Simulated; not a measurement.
# RhNi, r2SCAN: a self-consistent calculation at fixed positions

Program: an electronic-structure code (development build), plane waves with its own PAW datasets. The cell is a known structure type with other elements put in, then strained and with its atoms displaced. It was generated, and needn't be a real material.

## Input

Lengths are in Å, energies in eV and positions fractional. Keys for the starting density, mixing and convergence are left out.

```yaml
crystal:
  lattice:
    - [2.913245, 0.00527, -0.017927]
    - [0.00527, 2.944687, 0.025975]
    - [-0.017927, 0.025975, 2.939561]
  atoms:
    - { symbol: Rh, position: [0.524341, 0.487868, 0.555459] }
    - { symbol: Ni, position: [0.987694, 0.988127, 0.056554] }
kpoints:
  mp_grid: { grid: [6, 6, 6], shift: [0.0, 0.5, 0.5] }
magnetization:
  spin_polarized: false
scf:
  occupations: { method: fermi_dirac }
  lower_state_search: "off"
hamiltonian:
  pseudopotentials: { kind: paw }
  xc: r2scan
basis:
  ecutwfc: 500
```

## Result

- Free energy: -12260.2267 eV per cell, -6130.1134 eV per atom (its zero depends on the PAW datasets)
- Energy extrapolated to zero smearing: -12260.1669 eV per cell
- Valence electrons: 35
- k-points at the start of the run: 108
- Spin: not polarised

Electrons near each atom are the smooth valence density's integral over a sphere (radii in Å: Rh 1.40, Ni 1.38). The spheres may overlap, only waves up to 11 Å⁻¹ are summed, and the values aren't ionic charges.

| Atom | Electrons |
|---|---|
| Rh 1 | 16.45 |
| Ni 2 | 17.91 |

Long-wave Fourier components of the smooth valence density, as its integral over the cell times exp(-iG·r), in electrons:

| h k l | d, Å | Re | Im |
|---|---|---|---|
| 0 1 0 | 2.944 | 2.97 | 0.20 |
| 0 0 1 | 2.939 | 2.77 | -1.10 |
| 1 0 0 | 2.913 | 3.08 | 2.64 |
| 0 1 1 | 2.099 | 17.3 | -4.93 |
| 1 0 -1 | 2.082 | 16.7 | 5.91 |
| 1 1 0 | 2.075 | 17.7 | 1.10 |
| 1 -1 0 | 2.067 | 17.5 | -1.55 |
| 0 1 -1 | 2.062 | 16.1 | 7.34 |
| 1 0 1 | 2.056 | 16.4 | -6.26 |
| 1 -1 -1 | 1.708 | 3.48 | 2.57 |
| 1 1 1 | 1.698 | 4.28 | 0.23 |
| 1 1 -1 | 1.692 | 3.08 | 3.03 |
| 1 -1 1 | 1.674 | 4.27 | -0.43 |
| 0 2 0 | 1.472 | 11.2 | 1.69 |

This state isn't known to be the ground state.
